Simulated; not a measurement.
# SiLiGa, PBE: a self-consistent calculation at fixed positions

Program: an electronic-structure code (development build), plane waves with its own PAW datasets. The cell is disordered. It was generated, and needn't be a real material.

## Input

Lengths are in Å, energies in eV and positions fractional. Keys for the starting density, mixing and convergence are left out.

```yaml
crystal:
  lattice:
    - [4.182386, -0.093338, 0.229287]
    - [0.832538, 3.972212, 0.388226]
    - [-0.215619, 0.041254, 3.645356]
  atoms:
    - { symbol: Si, position: [0.850618, 0.666806, 0.99945] }
    - { symbol: Li, position: [0.398642, 0.46818, 0.631027] }
    - { symbol: Ga, position: [0.98105, 0.086247, 0.432546] }
kpoints:
  mp_grid: { grid: [5, 5, 5], shift: [0.5, 0.0, 0.0] }
magnetization:
  spin_polarized: false
scf:
  occupations: { method: fermi_dirac }
  lower_state_search: "off"
hamiltonian:
  pseudopotentials: { kind: paw }
  xc: pbe
basis:
  ecutwfc: 420
```

## Result

- Free energy: -4622.9554 eV per cell, -1540.9851 eV per atom (its zero depends on the PAW datasets)
- Energy extrapolated to zero smearing: -4622.9360 eV per cell
- Valence electrons: 20
- k-points at the start of the run: 63
- Spin: not polarised

Electrons near each atom are the smooth valence density's integral over a sphere (radii in Å: Si 1.40, Li 1.40, Ga 1.40). The spheres may overlap, only waves up to 11 Å⁻¹ are summed, and the values aren't ionic charges.

| Atom | Electrons |
|---|---|
| Si 1 | 3.04 |
| Li 2 | 2.66 |
| Ga 3 | 11.87 |

Long-wave Fourier components of the smooth valence density, as the integral over the cell of the density times exp(-iG·r), in electrons:

| h k l | d, Å | Re | Im |
|---|---|---|---|
| 1 0 0 | 4.114 | 9.84 | 1.56 |
| 0 1 0 | 3.986 | 5.78 | -4.05 |
| 0 0 1 | 3.635 | -8.77 | -2.59 |
| 1 1 0 | 3.178 | 8.57 | -2.31 |
| 0 1 1 | 2.825 | -7.66 | 0.69 |
| 1 0 -1 | 2.755 | -7.62 | 4.91 |
| 1 0 1 | 2.694 | -5.21 | -4.16 |
| 1 -1 0 | 2.626 | 8.40 | 5.30 |
| 0 1 -1 | 2.565 | -4.04 | 8.69 |
| 1 1 1 | 2.466 | -10.0 | 0.02 |
| 1 1 -1 | 2.325 | -5.25 | 4.21 |
| 1 -1 -1 | 2.212 | -7.68 | -3.44 |
| 2 0 0 | 2.057 | 7.36 | 3.18 |
| 1 -1 1 | 2.054 | -4.67 | -5.75 |

This state isn't known to be the ground state.
